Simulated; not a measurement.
# Na11F12, r2SCAN: a self-consistent calculation at fixed positions

Program: an electronic-structure code (development build), plane waves with its own PAW datasets. The cell is a crystal's, with a point defect. It was generated, and needn't be a real material.

## Input

Lengths are in Å, energies in eV and positions fractional. Keys for the starting density, mixing and convergence are left out.

```yaml
crystal:
  lattice:
    - [0.0, 4.66662754, 4.66662754]
    - [4.66662754, 0.0, 4.66662754]
    - [6.99994131, 6.99994131, 0.0]
  atoms:
    - { symbol: Na, position: [0.0, 0.0, 0.333333333] }
    - { symbol: Na, position: [0.0, 0.0, 0.666666667] }
    - { symbol: Na, position: [0.0, 0.5, 0.0] }
    - { symbol: Na, position: [0.0, 0.5, 0.333333333] }
    - { symbol: Na, position: [0.0, 0.5, 0.666666667] }
    - { symbol: Na, position: [0.5, 0.0, 0.0] }
    - { symbol: Na, position: [0.5, 0.0, 0.333333333] }
    - { symbol: Na, position: [0.5, 0.0, 0.666666667] }
    - { symbol: Na, position: [0.5, 0.5, 0.0] }
    - { symbol: Na, position: [0.5, 0.5, 0.333333333] }
    - { symbol: Na, position: [0.5, 0.5, 0.666666667] }
    - { symbol: F, position: [0.25, 0.25, 0.166666667] }
    - { symbol: F, position: [0.25, 0.25, 0.5] }
    - { symbol: F, position: [0.25, 0.25, 0.833333333], spin: 0.1667 }
    - { symbol: F, position: [0.25, 0.75, 0.166666667], spin: 0.1667 }
    - { symbol: F, position: [0.25, 0.75, 0.5] }
    - { symbol: F, position: [0.25, 0.75, 0.833333333], spin: 0.1667 }
    - { symbol: F, position: [0.75, 0.25, 0.166666667], spin: 0.1667 }
    - { symbol: F, position: [0.75, 0.25, 0.5] }
    - { symbol: F, position: [0.75, 0.25, 0.833333333], spin: 0.1667 }
    - { symbol: F, position: [0.75, 0.75, 0.166666667], spin: 0.1667 }
    - { symbol: F, position: [0.75, 0.75, 0.5] }
    - { symbol: F, position: [0.75, 0.75, 0.833333333] }
kpoints:
  mp_grid: { grid: [4, 4, 3], shift: [0.5, 0.5, 0.5] }
magnetization:
  spin_polarized: true
scf:
  occupations: { method: fermi_dirac, width: 0.0154 }
hamiltonian:
  pseudopotentials: { kind: paw }
  xc: r2scan
basis:
  ecutwfc: 500
```

## Result

- Free energy: -26120.6552 eV per cell, -1135.6807 eV per atom (its zero depends on the PAW datasets)
- Energy extrapolated to zero smearing: -26120.6469 eV per cell
- Valence electrons: 183
- k-points at the start of the run: 16
- Spin: collinear
- Total spin moment of the cell: about 1.0 μB

Electrons near each atom are the smooth valence density's integral over a sphere (radii in Å: Na 1.40, F 0.96). The spheres may overlap, only waves up to 11 Å⁻¹ are summed, and the values aren't ionic charges. The spin moments are the program's own, from other spheres that don't overlap.

| Atom | Electrons | Spin moment, μB |
|---|---|---|
| Na 1 | 8.40 | 0.00 |
| Na 2 | 8.40 | 0.00 |
| Na 3 | 8.39 | 0.00 |
| Na 4 | 8.40 | 0.00 |
| Na 5 | 8.40 | 0.00 |
| Na 6 | 8.39 | 0.00 |
| Na 7 | 8.40 | 0.00 |
| Na 8 | 8.40 | 0.00 |
| Na 9 | 8.40 | 0.00 |
| Na 10 | 8.41 | 0.00 |
| Na 11 | 8.41 | 0.00 |
| F 12 | 6.74 | 0.01 |
| F 13 | 6.74 | 0.01 |
| F 14 | 6.67 | 0.16 |
| F 15 | 6.67 | 0.16 |
| F 16 | 6.74 | 0.01 |
| F 17 | 6.67 | 0.16 |
| F 18 | 6.67 | 0.16 |
| F 19 | 6.74 | 0.01 |
| F 20 | 6.67 | 0.16 |
| F 21 | 6.67 | 0.16 |
| F 22 | 6.74 | 0.01 |
| F 23 | 6.74 | 0.01 |

Long-wave Fourier components of the smooth valence density, as its integral over the cell times exp(-iG·r), in electrons:

| h k l | d, Å | Re | Im |
|---|---|---|---|
| 0 0 1 | 8.083 | -8.39 | 0.00 |
| 1 1 1 | 5.715 | -7.95 | 0.00 |
| 0 1 0 | 5.389 | -7.82 | 0.00 |
| 0 1 1 | 5.389 | -7.92 | 0.00 |
| 1 0 0 | 5.389 | -7.82 | 0.00 |
| 1 0 1 | 5.389 | -7.92 | 0.00 |
| 1 1 0 | 4.667 | -7.72 | 0.00 |
| 1 1 2 | 4.667 | -7.55 | 0.00 |
| 0 0 2 | 4.041 | -7.20 | 0.00 |
| 0 1 2 | 3.921 | -7.38 | 0.00 |
| 0 1 -1 | 3.921 | -7.19 | 0.00 |
| 1 0 2 | 3.921 | -7.38 | 0.00 |
| 1 0 -1 | 3.921 | -7.19 | 0.00 |
| 1 1 3 | 3.300 | -6.81 | 0.00 |

This state isn't known to be the ground state.
